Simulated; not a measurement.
# C4Na2Ag2, B3LYP: a self-consistent calculation at fixed positions

Program: an electronic-structure code (development build), plane waves with its own PAW datasets. The cell is a known structure type with other elements put in, at an estimated volume. It was generated, and needn't be a real material.

## Input

Lengths are in Å, energies in eV and positions fractional. Keys for the starting density, mixing and convergence are left out.

```yaml
crystal:
  lattice:
    - [4.675061, 0.0, 0.0]
    - [0.0, 4.675061, 0.0]
    - [0.0, 0.0, 7.244069]
  atoms:
    - { symbol: C, position: [0.1223, 0.5, 0.5] }
    - { symbol: C, position: [0.5, 0.1223, 0.0] }
    - { symbol: C, position: [0.8777, 0.5, 0.5] }
    - { symbol: C, position: [0.5, 0.8777, 0.0] }
    - { symbol: Na, position: [0.0, 0.0, 0.25] }
    - { symbol: Na, position: [0.0, 0.0, 0.75] }
    - { symbol: Ag, position: [0.5, 0.5, 0.0] }
    - { symbol: Ag, position: [0.5, 0.5, 0.5] }
kpoints:
  mp_grid: { grid: [2, 2, 2], shift: [0, 0, 0] }
magnetization:
  spin_polarized: false
scf:
  occupations: { method: fermi_dirac }
hamiltonian:
  pseudopotentials: { kind: paw }
  xc: b3lyp
basis:
  ecutwfc: 420
```

## Result

The hybrid ran on the mesh above. Its free energy and density were then corrected to a 4×4×3 mesh, by adding the change that a BLYP run showed between the two meshes.

- Free energy: -19188.9469 eV per cell, -2398.6184 eV per atom (its zero depends on the PAW datasets)
- Valence electrons: 72
- k-points at the start of the run: 6
- Spin: not polarised

Electrons near each atom are the smooth valence density's integral over a sphere (radii in Å: C 1.06, Na 1.40, Ag 1.40). The spheres may overlap, only waves up to 11 Å⁻¹ are summed, and the values aren't ionic charges.

| Atom | Electrons |
|---|---|
| C 1 | 4.88 |
| C 2 | 4.88 |
| C 3 | 4.88 |
| C 4 | 4.88 |
| Na 5 | 8.12 |
| Na 6 | 8.12 |
| Ag 7 | 19.04 |
| Ag 8 | 19.04 |

Long-wave Fourier components of the smooth valence density, as its integral over the cell times exp(-iG·r), in electrons:

| h k l | d, Å | Re | Im |
|---|---|---|---|
| 0 1 0 | 4.675 | -18.4 | 0.00 |
| 1 0 0 | 4.675 | -18.4 | 0.00 |
| 0 1 1 | 3.928 | 10.4 | 0.00 |
| 0 1 -1 | 3.928 | 10.4 | 0.00 |
| 1 0 1 | 3.928 | -10.4 | 0.00 |
| 1 0 -1 | 3.928 | -10.4 | 0.00 |
| 0 0 2 | 3.622 | 25.5 | 0.00 |
| 1 1 0 | 3.306 | 33.0 | 0.00 |
| 1 -1 0 | 3.306 | 33.0 | 0.00 |
| 0 1 2 | 2.863 | -38.6 | 0.00 |
| 0 1 -2 | 2.863 | -38.6 | 0.00 |
| 1 0 2 | 2.863 | -38.6 | 0.00 |
| 1 0 -2 | 2.863 | -38.6 | 0.00 |
| 1 1 2 | 2.442 | 3.65 | 0.00 |

This state isn't known to be the ground state.
